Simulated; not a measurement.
# Sn2Mn4, PBE0: a self-consistent calculation at fixed positions

Program: an electronic-structure code (development build), plane waves with its own PAW datasets. The cell is strained, with displaced atoms. It was generated, and needn't be a real material.

## Input

Lengths are in Å, energies in eV and positions fractional. Keys for the starting density, mixing and convergence are left out.

```yaml
crystal:
  lattice:
    - [4.475261, -0.069571, 0.054034]
    - [-2.297881, 3.757632, -0.031999]
    - [0.067837, -0.007223, 5.64433]
  atoms:
    - { symbol: Sn, position: [0.316873, 0.654292, 0.251479] }
    - { symbol: Sn, position: [0.646453, 0.323976, 0.755429] }
    - { symbol: Mn, position: [0.329819, 0.662095, 0.750567], spin: 4.5 }
    - { symbol: Mn, position: [0.658751, 0.330276, 0.24811], spin: 4.5 }
    - { symbol: Mn, position: [0.987675, 0.974974, 0.987336], spin: 4.5 }
    - { symbol: Mn, position: [0.99497, 0.988407, 0.496905], spin: 4.5 }
kpoints:
  mp_grid: { grid: [3, 3, 2], shift: [0, 0, 0] }
magnetization:
  spin_polarized: true
scf:
  occupations: { method: fermi_dirac }
  lower_state_search: full
hamiltonian:
  pseudopotentials: { kind: paw }
  xc: pbe0
basis:
  ecutwfc: 420
```

## Result

The hybrid ran on the mesh above. Its free energy and density were then corrected to a 5×5×3 mesh, by adding the change that a PBE run showed between the two meshes.

- Free energy: -27646.9515 eV per cell, -4607.8253 eV per atom (its zero depends on the PAW datasets)
- Valence electrons: 88
- Spin: collinear
- Total spin moment of the cell: about -0.5 μB

Electrons near each atom are the smooth valence density's integral over a sphere (radii in Å: Sn 1.40, Mn 1.40). The spheres may overlap, only waves up to 11 Å⁻¹ are summed, and the values aren't ionic charges. The spin moments are the program's own, from other spheres that don't overlap.

| Atom | Electrons | Spin moment, μB |
|---|---|---|
| Sn 1 | 12.68 | 0.02 |
| Sn 2 | 12.70 | 0.01 |
| Mn 3 | 14.52 | -3.84 |
| Mn 4 | 14.51 | -3.87 |
| Mn 5 | 14.29 | 4.03 |
| Mn 6 | 14.27 | 4.05 |

Long-wave Fourier components of the smooth valence density, as its integral over the cell times exp(-iG·r), in electrons:

| h k l | d, Å | Re | Im |
|---|---|---|---|
| 0 0 1 | 5.643 | 0.46 | 0.79 |
| 1 -1 0 | 3.888 | 2.68 | -2.03 |
| 1 0 0 | 3.781 | 1.55 | -0.29 |
| 0 1 0 | 3.721 | 1.62 | 1.73 |
| 1 -1 1 | 3.235 | -3.85 | 0.31 |
| 1 0 1 | 3.170 | 3.39 | 0.47 |
| 1 -1 -1 | 3.170 | 3.43 | -1.95 |
| 1 0 -1 | 3.114 | -3.99 | 1.25 |
| 0 1 -1 | 3.110 | 3.61 | -0.71 |
| 0 1 1 | 3.104 | -4.22 | 1.68 |
| 0 0 2 | 2.821 | -15.7 | 2.49 |
| 1 -1 2 | 2.308 | 31.4 | 0.83 |
| 1 0 2 | 2.283 | 31.5 | 3.39 |
| 1 -1 -2 | 2.260 | 30.4 | -2.12 |

This state isn't known to be the ground state.
